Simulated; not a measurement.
# NiNb2Se4, r2SCAN with spin-orbit coupling: a self-consistent calculation at fixed positions

Program: an electronic-structure code (development build), plane waves with its own PAW datasets. The cell is a known structure type with other elements put in, then strained and with its atoms displaced. It was generated, and needn't be a real material.

## Input

Lengths are in Å, energies in eV and positions fractional. Keys for the starting density, mixing and convergence are left out.

```yaml
crystal:
  lattice:
    - [-0.015348, 3.528078, -0.042931]
    - [3.21628, -1.777752, -0.054717]
    - [0.602312, 0.142869, -11.694218]
  atoms:
    - { symbol: Ni, position: [0.002448, 0.007916, 0.002003], spin: 2, spin_axis: [0.05143, 0.0122, -0.9986] }
    - { symbol: Nb, position: [0.935073, 0.888519, 0.740507], spin: 1, spin_axis: [0.05143, 0.0122, -0.9986] }
    - { symbol: Nb, position: [0.052367, 0.093542, 0.260337], spin: 1, spin_axis: [0.05143, 0.0122, -0.9986] }
    - { symbol: Se, position: [0.324757, 0.657286, 0.640238] }
    - { symbol: Se, position: [0.675552, 0.325754, 0.360492] }
    - { symbol: Se, position: [0.333924, 0.671227, 0.113964] }
    - { symbol: Se, position: [0.651938, 0.310238, 0.890485] }
kpoints:
  mp_grid: { grid: [6, 6, 2], shift: [0.0, 0.0, 0.0] }
magnetization:
  noncollinear: true
  spin_orbit: true
scf:
  occupations: { method: fermi_dirac }
hamiltonian:
  pseudopotentials: { kind: paw_fr }
  xc: r2scan
total_charge: -1
basis:
  ecutwfc: 500
```

## Result

- Free energy: -36847.8049 eV per cell, -5263.9721 eV per atom (its zero depends on the PAW datasets)
- Energy extrapolated to zero smearing: -36847.7278 eV per cell
- Valence electrons: 109
- k-points at the start of the run: 72
- Spin: spinor wavefunctions
- Total spin moment of the cell: about (0.0, 0.0, 0.6) μB

Electrons near each atom are the smooth valence density's integral over a sphere (radii in Å: Ni 1.38, Nb 1.40, Se 1.40). The spheres may overlap, only waves up to 11 Å⁻¹ are summed, and the values aren't ionic charges. The spin moments are the program's own, under a smooth weight round each atom that overlaps its neighbours', so an atom can show some of a neighbour's spin and they needn't add up to the total.

| Atom | Electrons | Spin moment (x, y, z), μB |
|---|---|---|
| Ni 1 | 17.97 | 0.02, 0.01, -0.36 |
| Nb 2 | 11.87 | -0.02, 0.00, 0.32 |
| Nb 3 | 11.90 | -0.01, 0.00, 0.29 |
| Se 4 | 15.68 | 0.00, 0.00, 0.05 |
| Se 5 | 15.69 | 0.00, 0.00, 0.04 |
| Se 6 | 15.48 | 0.00, 0.00, -0.01 |
| Se 7 | 15.48 | 0.00, 0.00, -0.01 |

Long-wave Fourier components of the smooth valence density, as its integral over the cell times exp(-iG·r), in electrons:

| h k l | d, Å | Re | Im |
|---|---|---|---|
| 0 0 1 | 11.674 | 19.9 | -0.50 |
| 0 0 2 | 5.837 | -5.22 | -0.41 |
| 0 0 3 | 3.891 | 27.5 | -0.20 |
| 0 1 0 | 3.200 | 4.59 | -1.22 |
| 0 1 1 | 3.147 | 2.62 | -1.52 |
| 1 -1 0 | 3.103 | 3.50 | 1.08 |
| 1 0 0 | 3.076 | 4.85 | -0.22 |
| 0 1 -1 | 3.029 | 23.2 | -0.29 |
| 1 0 1 | 3.018 | 8.37 | -1.32 |
| 1 -1 -1 | 3.009 | 9.93 | -0.42 |
| 1 -1 1 | 2.988 | 13.0 | 0.53 |
| 1 0 -1 | 2.933 | 11.8 | 0.29 |
| 0 0 4 | 2.918 | -13.9 | 0.51 |
| 0 1 2 | 2.900 | 41.7 | 0.03 |

This state isn't known to be the ground state.
